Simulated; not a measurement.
# Mg8Dy4, PBE: a self-consistent calculation at fixed positions

Program: an electronic-structure code (development build), plane waves with its own PAW datasets. The cell is a slab in vacuum. It was generated, and needn't be a real material.

## Input

Lengths are in Å, energies in eV and positions fractional. Keys for the starting density, mixing and convergence are left out.

```yaml
crystal:
  lattice:
    - [6.066842, 0.0, 0.0]
    - [3.033673, 5.253774, 0.0]
    - [0.0, 0.0, 21.591806]
  atoms:
    - { symbol: Mg, position: [0.806008, 0.843297, 0.412265] }
    - { symbol: Mg, position: [0.156528, 0.682286, 0.192266] }
    - { symbol: Mg, position: [0.374116, 0.785936, 0.412853] }
    - { symbol: Mg, position: [0.094172, 0.233316, 0.199382] }
    - { symbol: Mg, position: [0.884828, 0.270392, 0.413622] }
    - { symbol: Mg, position: [0.652268, 0.243186, 0.180281] }
    - { symbol: Mg, position: [0.038122, 0.941714, 0.307524] }
    - { symbol: Mg, position: [0.024235, 0.042833, 0.082951] }
    - { symbol: Dy, position: [0.323636, 0.360473, 0.334795] }
    - { symbol: Dy, position: [0.710148, 0.608262, 0.08555] }
    - { symbol: Dy, position: [0.331699, 0.354854, 0.048207] }
    - { symbol: Dy, position: [0.654999, 0.636399, 0.275455] }
kpoints:
  mp_grid: { grid: [4, 4, 1], shift: [0.0, 0.0, 0.0] }
magnetization:
  spin_polarized: false
scf:
  occupations: { method: fermi_dirac }
  lower_state_search: "off"
hamiltonian:
  pseudopotentials: { kind: paw }
  xc: pbe
basis:
  ecutwfc: 420
```

## Result

- Free energy: -57794.6654 eV per cell, -4816.2221 eV per atom (its zero depends on the PAW datasets)
- Energy extrapolated to zero smearing: -57793.0081 eV per cell
- Valence electrons: 160
- k-points at the start of the run: 10
- Spin: not polarised

Electrons near each atom are the smooth valence density's integral over a sphere (radii in Å: Mg 1.40, Dy 1.40). The spheres may overlap, only waves up to 11 Å⁻¹ are summed, and the values aren't ionic charges.

| Atom | Electrons |
|---|---|
| Mg 1 | 8.90 |
| Mg 2 | 8.95 |
| Mg 3 | 8.92 |
| Mg 4 | 9.01 |
| Mg 5 | 8.88 |
| Mg 6 | 9.01 |
| Mg 7 | 9.02 |
| Mg 8 | 8.95 |
| Dy 9 | 17.85 |
| Dy 10 | 17.88 |
| Dy 11 | 17.85 |
| Dy 12 | 17.87 |

Long-wave Fourier components of the smooth valence density, as its integral over the cell times exp(-iG·r), in electrons:

| h k l | d, Å | Re | Im |
|---|---|---|---|
| 0 0 1 | 21.592 | 13.1 | -110 |
| 0 0 2 | 10.796 | -12.9 | -0.84 |
| 0 0 3 | 7.197 | 22.3 | -37.3 |
| 0 0 4 | 5.398 | -15.4 | -23.8 |
| 1 1 0 | 5.254 | 4.04 | -5.68 |
| 1 0 0 | 5.254 | -1.63 | -0.16 |
| 0 1 0 | 5.254 | -25.1 | -4.50 |
| 1 1 1 | 5.105 | -10.6 | -3.74 |
| 1 1 -1 | 5.105 | 1.58 | 7.12 |
| 1 0 1 | 5.105 | -1.32 | -3.04 |
| 1 0 -1 | 5.105 | -3.66 | -2.03 |
| 0 1 1 | 5.105 | -15.1 | 5.46 |
| 0 1 -1 | 5.105 | -14.4 | -28.7 |
| 1 1 2 | 4.724 | -11.4 | 3.64 |

This state isn't known to be the ground state.
